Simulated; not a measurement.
# Nb4Ge8Co4, r2SCAN: a self-consistent calculation at fixed positions

Program: an electronic-structure code (development build), plane waves with its own PAW datasets. The cell is a known structure type with other elements put in, then strained and with its atoms displaced. It was generated, and needn't be a real material.

## Input

Lengths are in Å, energies in eV and positions fractional. Keys for the starting density, mixing and convergence are left out.

```yaml
crystal:
  lattice:
    - [5.297245, 0.038961, -0.034456]
    - [0.024316, 3.389849, 0.012666]
    - [-0.076559, 0.045091, 12.296898]
  atoms:
    - { symbol: Nb, position: [0.024094, 0.269132, 0.173882] }
    - { symbol: Nb, position: [0.487924, 0.759355, 0.669175] }
    - { symbol: Nb, position: [0.524277, 0.246774, 0.326679] }
    - { symbol: Nb, position: [0.998044, 0.751213, 0.830744] }
    - { symbol: Ge, position: [0.168642, 0.242559, 0.68966] }
    - { symbol: Ge, position: [0.348604, 0.763033, 0.192316] }
    - { symbol: Ge, position: [0.653654, 0.281153, 0.80275] }
    - { symbol: Ge, position: [0.869734, 0.763052, 0.301755] }
    - { symbol: Co, position: [0.015856, 0.23101, 0.415188] }
    - { symbol: Co, position: [0.46238, 0.726249, 0.917699] }
    - { symbol: Co, position: [0.510257, 0.253157, 0.087506] }
    - { symbol: Co, position: [0.998269, 0.769738, 0.586993] }
    - { symbol: Ge, position: [0.186266, 0.256674, 0.968777] }
    - { symbol: Ge, position: [0.306102, 0.721889, 0.46107] }
    - { symbol: Ge, position: [0.691423, 0.274667, 0.53178] }
    - { symbol: Ge, position: [0.798624, 0.727177, 0.041311] }
kpoints:
  mp_grid: { grid: [4, 5, 2], shift: [0.0, 0.5, 0.0] }
magnetization:
  spin_polarized: false
scf:
  occupations: { method: fermi_dirac }
  lower_state_search: "off"
hamiltonian:
  pseudopotentials: { kind: paw }
  xc: r2scan
basis:
  ecutwfc: 500
```

## Result

- Free energy: -73203.0390 eV per cell, -4575.1899 eV per atom (its zero depends on the PAW datasets)
- Energy extrapolated to zero smearing: -73202.8522 eV per cell
- Valence electrons: 232
- k-points at the start of the run: 22
- Spin: not polarised

Electrons near each atom are the smooth valence density's integral over a sphere (radii in Å: Nb 1.40, Ge 1.40, Co 1.39). The spheres may overlap, only waves up to 11 Å⁻¹ are summed, and the values aren't ionic charges.

| Atom | Electrons |
|---|---|
| Nb 1 | 11.87 |
| Nb 2 | 11.82 |
| Nb 3 | 11.73 |
| Nb 4 | 11.70 |
| Ge 5 | 13.74 |
| Ge 6 | 13.75 |
| Ge 7 | 13.58 |
| Ge 8 | 13.71 |
| Co 9 | 17.25 |
| Co 10 | 17.15 |
| Co 11 | 17.29 |
| Co 12 | 17.20 |
| Ge 13 | 13.57 |
| Ge 14 | 13.46 |
| Ge 15 | 13.44 |
| Ge 16 | 13.39 |

Long-wave Fourier components of the smooth valence density, as its integral over the cell times exp(-iG·r), in electrons:

| h k l | d, Å | Re | Im |
|---|---|---|---|
| 0 0 1 | 12.296 | -0.12 | -2.15 |
| 0 0 2 | 6.148 | 12.6 | -2.74 |
| 1 0 0 | 5.296 | 0.52 | -5.92 |
| 1 0 -1 | 4.887 | -27.4 | 0.21 |
| 1 0 1 | 4.842 | -24.1 | -2.37 |
| 0 0 3 | 4.099 | 0.42 | -0.66 |
| 1 0 -2 | 4.038 | 2.38 | -3.59 |
| 1 0 2 | 3.988 | -3.44 | 0.82 |
| 0 1 0 | 3.389 | -4.47 | -0.16 |
| 0 1 1 | 3.274 | -10.8 | -1.32 |
| 1 0 -3 | 3.262 | 0.64 | -4.77 |
| 0 1 -1 | 3.261 | 1.25 | 3.26 |
| 1 0 3 | 3.221 | 7.34 | 1.18 |
| 0 0 4 | 3.074 | -7.88 | 1.56 |

This state isn't known to be the ground state.
